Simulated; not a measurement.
# Ca2C2O6, PBE: a self-consistent calculation at fixed positions

Program: an electronic-structure code (development build), plane waves with its own PAW datasets. The cell is strained, with displaced atoms. It was generated, and needn't be a real material.

## Input

Lengths are in Å, energies in eV and positions fractional. Keys for the starting density, mixing and convergence are left out.

```yaml
crystal:
  lattice:
    - [2.364157, 4.268004, -0.03049]
    - [-2.466529, 4.327108, -0.019507]
    - [-2.445246, 1.428315, 5.733855]
  atoms:
    - { symbol: Ca, position: [0.998904, 0.999798, 0.998268] }
    - { symbol: Ca, position: [0.500233, 0.996513, 0.507056] }
    - { symbol: C, position: [0.249413, 0.497718, 0.747823] }
    - { symbol: C, position: [0.757583, 0.49777, 0.251588] }
    - { symbol: O, position: [0.503642, 0.242365, 0.74772] }
    - { symbol: O, position: [0.249965, 0.758924, 0.74963] }
    - { symbol: O, position: [0.00597, 0.507188, 0.746313] }
    - { symbol: O, position: [0.507691, 0.739719, 0.249748] }
    - { symbol: O, position: [0.744135, 0.250777, 0.24553] }
    - { symbol: O, position: [0.001058, 0.499644, 0.258996] }
kpoints:
  mp_grid: { grid: [5, 5, 3], shift: [0.0, 0.5, 0.0] }
magnetization:
  spin_polarized: false
scf:
  occupations: { method: fermi_dirac }
  lower_state_search: "off"
hamiltonian:
  pseudopotentials: { kind: paw }
  xc: pbe
basis:
  ecutwfc: 420
```

## Result

- Free energy: -7546.4070 eV per cell, -754.6407 eV per atom (its zero depends on the PAW datasets)
- Energy extrapolated to zero smearing: -7546.4070 eV per cell
- Valence electrons: 64
- k-points at the start of the run: 38
- Spin: not polarised

Electrons near each atom are the smooth valence density's integral over a sphere (radii in Å: Ca 1.40, C 1.06, O 0.95). The spheres may overlap, only waves up to 11 Å⁻¹ are summed, and the values aren't ionic charges.

| Atom | Electrons |
|---|---|
| Ca 1 | 8.54 |
| Ca 2 | 8.57 |
| C 3 | 6.71 |
| C 4 | 6.90 |
| O 5 | 6.10 |
| O 6 | 5.98 |
| O 7 | 6.20 |
| O 8 | 6.18 |
| O 9 | 6.01 |
| O 10 | 6.15 |

Long-wave Fourier components of the smooth valence density, as the integral over the cell of the density times exp(-iG·r), in electrons:

| h k l | d, Å | Re | Im |
|---|---|---|---|
| 0 0 1 | 5.736 | -0.45 | 0.42 |
| 1 1 0 | 4.180 | -0.10 | 0.25 |
| 0 1 1 | 4.128 | 0.17 | 1.09 |
| 1 0 0 | 4.041 | -0.09 | 0.19 |
| 1 1 1 | 3.826 | -1.15 | -0.29 |
| 0 1 0 | 3.816 | -1.54 | 0.30 |
| 1 0 -1 | 3.765 | -2.40 | 0.35 |
| 1 1 -1 | 3.058 | 25.1 | 0.42 |
| 0 1 2 | 3.022 | 23.9 | -0.69 |
| 1 0 1 | 2.979 | 24.1 | 0.08 |
| 0 0 2 | 2.868 | -19.5 | -0.50 |
| 0 1 -1 | 2.678 | 0.55 | -1.18 |
| 1 1 2 | 2.671 | 0.35 | -0.28 |
| 1 0 -2 | 2.667 | -0.04 | -1.05 |

This state isn't known to be the ground state.
